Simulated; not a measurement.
# InAg2Y, r2SCAN: a self-consistent calculation at fixed positions

Program: an electronic-structure code (development build), plane waves with its own PAW datasets. The cell is a known structure type with other elements put in, then strained and with its atoms displaced. It was generated, and needn't be a real material.

## Input

Lengths are in Å, energies in eV and positions fractional. Keys for the starting density, mixing and convergence are left out.

```yaml
crystal:
  lattice:
    - [0.000436, 3.470557, 3.470012]
    - [3.470962, -0.000154, 3.470602]
    - [3.470551, 3.470736, 0.000257]
  atoms:
    - { symbol: In, position: [0.039759, 0.96118, 0.01655] }
    - { symbol: Ag, position: [0.282706, 0.249135, 0.250227] }
    - { symbol: Ag, position: [0.791714, 0.73012, 0.753762] }
    - { symbol: "Y", position: [0.532449, 0.484518, 0.505565] }
kpoints:
  mp_grid: { grid: [5, 5, 5], shift: [0.0, 0.0, 0.0] }
magnetization:
  spin_polarized: false
scf:
  occupations: { method: methfessel_paxton, width: 0.0806 }
  lower_state_search: "off"
hamiltonian:
  pseudopotentials: { kind: paw }
  xc: r2scan
basis:
  ecutwfc: 500
```

## Result

- Free energy: -24681.0423 eV per cell, -6170.2606 eV per atom (its zero depends on the PAW datasets)
- Energy extrapolated to zero smearing: -24681.0414 eV per cell
- Valence electrons: 62
- k-points at the start of the run: 63
- Spin: not polarised

Electrons near each atom are the smooth valence density's integral over a sphere (radii in Å: In 1.40, Ag 1.40, Y 1.40). The spheres may overlap, only waves up to 11 Å⁻¹ are summed, and the values aren't ionic charges.

| Atom | Electrons |
|---|---|
| In 1 | 11.50 |
| Ag 2 | 18.17 |
| Ag 3 | 18.16 |
| Y 4 | 8.86 |

Long-wave Fourier components of the smooth valence density, as the integral over the cell of the density times exp(-iG·r), in electrons:

| h k l | d, Å | Re | Im |
|---|---|---|---|
| 0 1 0 | 4.008 | 0.46 | 1.48 |
| 1 1 1 | 4.008 | 3.10 | -0.17 |
| 0 0 1 | 4.007 | 2.77 | -0.73 |
| 1 0 0 | 4.007 | 3.16 | -1.12 |
| 1 0 1 | 3.471 | -13.1 | 2.40 |
| 0 1 1 | 3.470 | -13.3 | 0.10 |
| 1 1 0 | 3.470 | -12.9 | 3.97 |
| 1 2 1 | 2.454 | 31.1 | -1.81 |
| 1 1 2 | 2.454 | 30.7 | -6.09 |
| 1 -1 0 | 2.454 | 29.4 | -10.3 |
| 0 1 -1 | 2.454 | 30.9 | 4.26 |
| 2 1 1 | 2.454 | 28.9 | -12.1 |
| 1 0 -1 | 2.454 | 30.7 | -6.22 |
| 1 -1 1 | 2.093 | 2.88 | -2.35 |

This state isn't known to be the ground state.
